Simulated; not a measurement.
# CSH2, PBE: a self-consistent calculation at fixed positions

Program: an electronic-structure code (development build), plane waves with its own PAW datasets. The system is an isolated atom, molecule or cluster in a periodic box.

## Input

Lengths are in Å, energies in eV and positions fractional. Keys for the starting density, mixing and convergence are left out.

```yaml
crystal:
  lattice:
    - [10.086738, 0.0, 0.0]
    - [0.0, 10.90269, 0.0]
    - [0.0, 0.0, 12.329429]
  atoms:
    - { symbol: C, position: [0.467738559, 0.482519123, 0.544234882], spin: 1.0 }
    - { symbol: S, position: [0.530446553, 0.474577294, 0.40575376], spin: 1.0 }
    - { symbol: H, position: [0.472398001, 0.574074904, 0.569886873] }
    - { symbol: H, position: [0.532261441, 0.425925096, 0.59424624] }
kpoints:
  mp_grid: { grid: [1, 1, 1], shift: [0.0, 0.0, 0.0] }
magnetization:
  spin_polarized: true
scf:
  occupations: { method: fermi_dirac }
hamiltonian:
  pseudopotentials: { kind: paw }
  xc: pbe
basis:
  ecutwfc: 420
```

## Result

- Free energy: -1182.3058 eV per cell, -295.5765 eV per atom (its zero depends on the PAW datasets)
- Energy extrapolated to zero smearing: -1182.2905 eV per cell
- Valence electrons: 12
- k-points at the start of the run: 1
- Spin: collinear, with every site's spin moment under 0.01 μB

Electrons near each atom are the smooth valence density's integral over a sphere (radii in Å: C 1.06, S 1.32, H 0.66). The spheres may overlap, only waves up to 11 Å⁻¹ are summed, and the values aren't ionic charges.

| Atom | Electrons |
|---|---|
| C 1 | 4.09 |
| S 2 | 5.20 |
| H 3 | 0.92 |
| H 4 | 0.86 |

Long-wave Fourier components of the smooth valence density, as its integral over the cell times exp(-iG·r), in electrons:

| h k l | d, Å | Re | Im |
|---|---|---|---|
| 0 0 1 | 12.329 | -10.1 | -1.31 |
| 0 1 0 | 10.903 | -11.0 | -1.34 |
| 1 0 0 | 10.087 | -11.0 | 0.30 |
| 0 1 1 | 8.167 | 9.04 | 2.29 |
| 0 1 -1 | 8.167 | 9.64 | -0.09 |
| 1 0 1 | 7.807 | 10.1 | 1.00 |
| 1 0 -1 | 7.807 | 8.61 | -1.27 |
| 1 1 0 | 7.404 | 10.4 | 0.97 |
| 1 -1 0 | 7.404 | 9.93 | -1.46 |
| 1 1 1 | 6.348 | -9.22 | -2.00 |
| 1 1 -1 | 6.348 | -8.41 | 0.20 |
| 1 -1 1 | 6.348 | -9.36 | 0.12 |
| 1 -1 -1 | 6.348 | -7.49 | 2.06 |
| 0 0 2 | 6.165 | 5.73 | 1.37 |

This state isn't known to be the ground state.
